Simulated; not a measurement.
# Lu4Ge6Yb6, PBE: a self-consistent calculation at fixed positions

Program: an electronic-structure code (development build), plane waves with its own PAW datasets. The cell is a known structure type with other elements put in, at an estimated volume. It was generated, and needn't be a real material.

## Input

Lengths are in Å, energies in eV and positions fractional. Keys for the starting density, mixing and convergence are left out.

```yaml
crystal:
  lattice:
    - [4.133921, 0.0, 0.0]
    - [2.066961, -5.468909, 0.0]
    - [0.0, 0.0, -14.672757]
  atoms:
    - { symbol: Lu, position: [0.711, 0.578, 0.92] }
    - { symbol: Lu, position: [0.289, 0.422, 0.42] }
    - { symbol: Lu, position: [0.289, 0.422, 0.08] }
    - { symbol: Lu, position: [0.711, 0.578, 0.58] }
    - { symbol: Ge, position: [0.127, 0.746, 0.956] }
    - { symbol: Ge, position: [0.873, 0.254, 0.456] }
    - { symbol: Ge, position: [0.873, 0.254, 0.044] }
    - { symbol: Ge, position: [0.127, 0.746, 0.544] }
    - { symbol: Yb, position: [0.428, 0.144, 0.895] }
    - { symbol: Yb, position: [0.572, 0.856, 0.395] }
    - { symbol: Yb, position: [0.572, 0.856, 0.105] }
    - { symbol: Yb, position: [0.428, 0.144, 0.605] }
    - { symbol: Yb, position: [0.138, 0.724, 0.75] }
    - { symbol: Yb, position: [0.862, 0.276, 0.25] }
    - { symbol: Ge, position: [0.836, 0.328, 0.75] }
    - { symbol: Ge, position: [0.164, 0.672, 0.25] }
kpoints:
  mp_grid: { grid: [5, 4, 2], shift: [0.5, 0.0, 0.5] }
magnetization:
  spin_polarized: false
scf:
  occupations: { method: fermi_dirac }
  lower_state_search: "off"
hamiltonian:
  pseudopotentials: { kind: paw }
  xc: pbe
basis:
  ecutwfc: 420
```

## Result

- Free energy: -167469.1368 eV per cell, -10466.8210 eV per atom (its zero depends on the PAW datasets)
- Energy extrapolated to zero smearing: -167468.7876 eV per cell
- Valence electrons: 328
- k-points at the start of the run: 11
- Spin: not polarised

Electrons near each atom are the smooth valence density's integral over a sphere (radii in Å: Lu 1.40, Ge 1.40, Yb 1.40). The spheres may overlap, only waves up to 11 Å⁻¹ are summed, and the values aren't ionic charges.

| Atom | Electrons |
|---|---|
| Lu 1 | 23.60 |
| Lu 2 | 23.60 |
| Lu 3 | 23.60 |
| Lu 4 | 23.60 |
| Ge 5 | 13.73 |
| Ge 6 | 13.73 |
| Ge 7 | 13.73 |
| Ge 8 | 13.73 |
| Yb 9 | 22.18 |
| Yb 10 | 22.18 |
| Yb 11 | 22.18 |
| Yb 12 | 22.18 |
| Yb 13 | 22.08 |
| Yb 14 | 22.08 |
| Ge 15 | 13.10 |
| Ge 16 | 13.10 |

Long-wave Fourier components of the smooth valence density, as its integral over the cell times exp(-iG·r), in electrons:

| h k l | d, Å | Re | Im |
|---|---|---|---|
| 0 0 2 | 7.336 | 45.8 | 0.00 |
| 0 1 0 | 5.469 | -45.5 | 0.00 |
| 0 1 1 | 5.125 | -12.2 | 0.00 |
| 0 1 -1 | 5.125 | 12.2 | 0.00 |
| 0 1 2 | 4.385 | -10.5 | 0.00 |
| 0 1 -2 | 4.385 | -10.5 | 0.00 |
| 1 0 0 | 3.867 | -19.8 | 0.00 |
| 1 1 0 | 3.867 | -19.8 | 0.00 |
| 1 0 1 | 3.739 | 1.58 | 0.00 |
| 1 0 -1 | 3.739 | -1.58 | 0.00 |
| 1 1 1 | 3.739 | -1.58 | 0.00 |
| 1 1 -1 | 3.739 | 1.58 | 0.00 |
| 0 0 4 | 3.668 | -18.8 | 0.00 |
| 0 1 3 | 3.646 | 1.47 | 0.00 |

This state isn't known to be the ground state.
